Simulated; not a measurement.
# Y3Ca3Cd3, a composed functional: a self-consistent calculation at fixed positions

Program: an electronic-structure code (development build), plane waves with its own PAW datasets. The cell is a known structure type with other elements put in, then strained and with its atoms displaced. It was generated, and needn't be a real material.

## Input

Lengths are in Å, energies in eV and positions fractional. Keys for the starting density, mixing and convergence are left out.

```yaml
crystal:
  lattice:
    - [8.085649, 0.040832, 0.002751]
    - [-4.007463, 6.973263, 0.006999]
    - [0.001361, 0.004786, 4.006719]
  atoms:
    - { symbol: "Y", position: [0.338659, 0.662385, 0.015372] }
    - { symbol: "Y", position: [0.663014, 0.333008, 0.984078] }
    - { symbol: Ca, position: [0.59344, 0.99043, 0.497377] }
    - { symbol: Ca, position: [0.38274, 0.389916, 0.502489] }
    - { symbol: Ca, position: [0.990266, 0.604559, 0.512024] }
    - { symbol: Cd, position: [0.25385, 0.994287, 0.992207] }
    - { symbol: Cd, position: [0.739536, 0.741539, 0.016441] }
    - { symbol: Cd, position: [0.008558, 0.251431, 0.999897] }
    - { symbol: "Y", position: [0.001342, 0.005053, 0.512247] }
kpoints:
  mp_grid: { grid: [3, 3, 5], shift: [0.0, 0.5, 0.5] }
magnetization:
  spin_polarized: false
scf:
  occupations: { method: fermi_dirac, width: 0.0142 }
  lower_state_search: "off"
hamiltonian:
  pseudopotentials: { kind: paw }
  xc: { exchange: { slater: 0.74, pbe: 0.26 }, correlation: pbesol }
basis:
  ecutwfc: 420
```

## Result

- Free energy: -40922.8858 eV per cell, -4546.9873 eV per atom (its zero depends on the PAW datasets)
- Energy extrapolated to zero smearing: -40922.8829 eV per cell
- Valence electrons: 123
- k-points at the start of the run: 23
- Spin: not polarised

Electrons near each atom are the smooth valence density's integral over a sphere (radii in Å: Y 1.40, Ca 1.40, Cd 1.40). The spheres may overlap, only waves up to 11 Å⁻¹ are summed, and the values aren't ionic charges.

| Atom | Electrons |
|---|---|
| Y 1 | 9.00 |
| Y 2 | 8.97 |
| Ca 3 | 8.56 |
| Ca 4 | 8.59 |
| Ca 5 | 8.55 |
| Cd 6 | 18.91 |
| Cd 7 | 18.91 |
| Cd 8 | 18.93 |
| Y 9 | 9.09 |

Long-wave Fourier components of the smooth valence density, as its integral over the cell times exp(-iG·r), in electrons:

| h k l | d, Å | Re | Im |
|---|---|---|---|
| 1 0 0 | 7.031 | 11.3 | -1.56 |
| 0 1 0 | 6.993 | 12.1 | 0.49 |
| 1 -1 0 | 6.970 | 14.0 | 0.56 |
| 1 1 0 | 4.057 | -6.39 | -19.6 |
| 2 -1 0 | 4.043 | -2.18 | 16.5 |
| 1 -2 0 | 4.021 | -6.64 | -15.7 |
| 0 0 1 | 4.007 | 33.5 | 0.23 |
| 2 0 0 | 3.515 | -4.75 | -1.63 |
| 0 2 0 | 3.497 | -5.37 | 0.05 |
| 2 -2 0 | 3.485 | -6.53 | 4.76 |
| 1 0 1 | 3.484 | 5.98 | 0.60 |
| 0 1 1 | 3.480 | 7.46 | 1.09 |
| 1 0 -1 | 3.478 | 3.31 | -1.49 |
| 1 -1 -1 | 3.474 | 4.13 | 1.53 |

This state isn't known to be the ground state.
